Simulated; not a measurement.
# Ge2Fe2O6, LDA: a self-consistent calculation at fixed positions

Program: an electronic-structure code (development build), plane waves with its own PAW datasets. The cell is a known structure type with other elements put in, at an estimated volume. It was generated, and needn't be a real material.

## Input

Lengths are in Å, energies in eV and positions fractional. Keys for the starting density, mixing and convergence are left out.

```yaml
crystal:
  lattice:
    - [2.56218092, 4.43782649, 0.0]
    - [-2.56218092, 4.43782649, 0.0]
    - [0.0, -2.95854802, 4.25332614]
  atoms:
    - { symbol: Ge, position: [0.0, 0.0, 0.0] }
    - { symbol: Ge, position: [0.5, 0.5, 0.5] }
    - { symbol: Fe, position: [0.22182, 0.22182, 0.66546] }
    - { symbol: Fe, position: [0.72182, 0.72182, 0.16546] }
    - { symbol: O, position: [0.40214, 0.52234, 0.86092] }
    - { symbol: O, position: [0.93644, 0.40214, 0.86092] }
    - { symbol: O, position: [0.52234, 0.93644, 0.86092] }
    - { symbol: O, position: [0.43644, 0.02234, 0.36092] }
    - { symbol: O, position: [0.02234, 0.90214, 0.36092] }
    - { symbol: O, position: [0.90214, 0.43644, 0.36092] }
kpoints:
  mp_grid: { grid: [4, 4, 4], shift: [0.0, 0.0, 0.0] }
magnetization:
  spin_polarized: false
scf:
  occupations: { method: fermi_dirac }
hamiltonian:
  pseudopotentials: { kind: paw }
  xc: lda
basis:
  ecutwfc: 420
```

## Result

- Free energy: -20599.0169 eV per cell, -2059.9017 eV per atom (its zero depends on the PAW datasets)
- Energy extrapolated to zero smearing: -20598.8991 eV per cell
- Valence electrons: 96
- k-points at the start of the run: 13
- Spin: not polarised

Electrons near each atom are the smooth valence density's integral over a sphere (radii in Å: Ge 1.40, Fe 1.40, O 0.95). The spheres may overlap, only waves up to 11 Å⁻¹ are summed, and the values aren't ionic charges.

| Atom | Electrons |
|---|---|
| Ge 1 | 12.85 |
| Ge 2 | 12.85 |
| Fe 3 | 17.67 |
| Fe 4 | 17.67 |
| O 5 | 5.69 |
| O 6 | 5.69 |
| O 7 | 5.69 |
| O 8 | 5.69 |
| O 9 | 5.69 |
| O 10 | 5.69 |

Long-wave Fourier components of the smooth valence density, as its integral over the cell times exp(-iG·r), in electrons:

| h k l | d, Å | Re | Im |
|---|---|---|---|
| 0 1 -1 | 3.643 | -8.20 | 14.9 |
| 1 0 -1 | 3.643 | -8.20 | 14.9 |
| 1 1 0 | 3.643 | -8.20 | -14.9 |
| 0 1 1 | 2.590 | 29.0 | 7.87 |
| 1 0 1 | 2.590 | 29.0 | 7.87 |
| 1 1 -2 | 2.590 | 29.0 | -7.87 |
| 1 2 -1 | 2.562 | 29.3 | 0.00 |
| 1 -1 0 | 2.562 | 29.3 | 0.00 |
| 2 1 -1 | 2.562 | 29.3 | 0.00 |
| 1 2 0 | 2.195 | -7.34 | 6.09 |
| 1 2 -2 | 2.195 | 7.34 | 6.09 |
| 1 -1 1 | 2.195 | -7.34 | 6.09 |
| 1 -1 -1 | 2.195 | 7.34 | 6.09 |
| 2 1 0 | 2.195 | 7.34 | -6.09 |

This state isn't known to be the ground state.
